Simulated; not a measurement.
# Ag6K2Se4, r2SCAN: a self-consistent calculation at fixed positions

Program: an electronic-structure code (development build), plane waves with its own PAW datasets. The cell is a crystal's, with a point defect. It was generated, and needn't be a real material.

## Input

Lengths are in Å, energies in eV and positions fractional. Keys for the starting density, mixing and convergence are left out.

```yaml
crystal:
  lattice:
    - [-0.007327, 4.310872, -0.020765]
    - [8.20485, -2.169316, -0.003562]
    - [3.743786, 0.031116, -7.87746]
  atoms:
    - { symbol: Ag, position: [0.725311, 0.409269, 0.529003] }
    - { symbol: Ag, position: [0.323644, 0.609202, 0.448496] }
    - { symbol: K, position: [0.159425, 0.252924, 0.952014] }
    - { symbol: K, position: [0.922874, 0.730514, 0.026032] }
    - { symbol: Ag, position: [0.508262, 0.166156, 0.329197] }
    - { symbol: Ag, position: [0.387719, 0.813651, 0.656167] }
    - { symbol: Se, position: [0.541141, 0.036297, 0.768915] }
    - { symbol: Se, position: [0.403135, 0.934752, 0.246016] }
    - { symbol: Ag, position: [0.211007, 0.393281, 0.282441] }
    - { symbol: Se, position: [0.776124, 0.596479, 0.690917] }
    - { symbol: Ag, position: [0.031579, 0.097023, 0.56518] }
    - { symbol: Se, position: [0.97525, 0.913473, 0.36678] }
kpoints:
  mp_grid: { grid: [4, 3, 3], shift: [0.5, 0.5, 0.5] }
magnetization:
  spin_polarized: false
scf:
  occupations: { method: fermi_dirac }
  lower_state_search: "off"
hamiltonian:
  pseudopotentials: { kind: paw }
  xc: r2scan
basis:
  ecutwfc: 500
```

## Result

- Free energy: -70620.4241 eV per cell, -5885.0353 eV per atom (its zero depends on the PAW datasets)
- Energy extrapolated to zero smearing: -70620.3604 eV per cell
- Valence electrons: 196
- k-points at the start of the run: 18
- Spin: not polarised

Electrons near each atom are the smooth valence density's integral over a sphere (radii in Å: Ag 1.40, K 1.40, Se 1.40). The spheres may overlap, only waves up to 11 Å⁻¹ are summed, and the values aren't ionic charges.

| Atom | Electrons |
|---|---|
| Ag 1 | 18.12 |
| Ag 2 | 18.21 |
| K 3 | 7.82 |
| K 4 | 7.83 |
| Ag 5 | 18.35 |
| Ag 6 | 18.15 |
| Se 7 | 15.14 |
| Se 8 | 15.70 |
| Ag 9 | 18.15 |
| Se 10 | 15.09 |
| Ag 11 | 18.16 |
| Se 12 | 15.52 |

Long-wave Fourier components of the smooth valence density, as its integral over the cell times exp(-iG·r), in electrons:

| h k l | d, Å | Re | Im |
|---|---|---|---|
| 0 0 1 | 7.871 | -70.4 | -9.66 |
| 0 1 0 | 7.401 | 15.3 | 0.20 |
| 0 1 1 | 7.141 | -11.6 | -0.84 |
| 0 1 -1 | 4.509 | 21.3 | 1.10 |
| 0 1 2 | 4.334 | -8.98 | 2.13 |
| 1 -1 0 | 4.147 | -11.7 | -6.30 |
| 1 0 0 | 4.131 | -16.5 | -16.9 |
| 0 2 1 | 4.097 | 5.48 | 4.35 |
| 0 0 2 | 3.935 | -16.4 | 5.43 |
| 1 0 1 | 3.869 | -24.2 | -0.43 |
| 1 -1 -1 | 3.850 | -1.98 | 5.63 |
| 0 2 0 | 3.700 | 17.8 | -1.04 |
| 0 2 2 | 3.571 | -16.5 | -11.4 |
| 1 -1 1 | 3.511 | 5.24 | -8.17 |

This state isn't known to be the ground state.
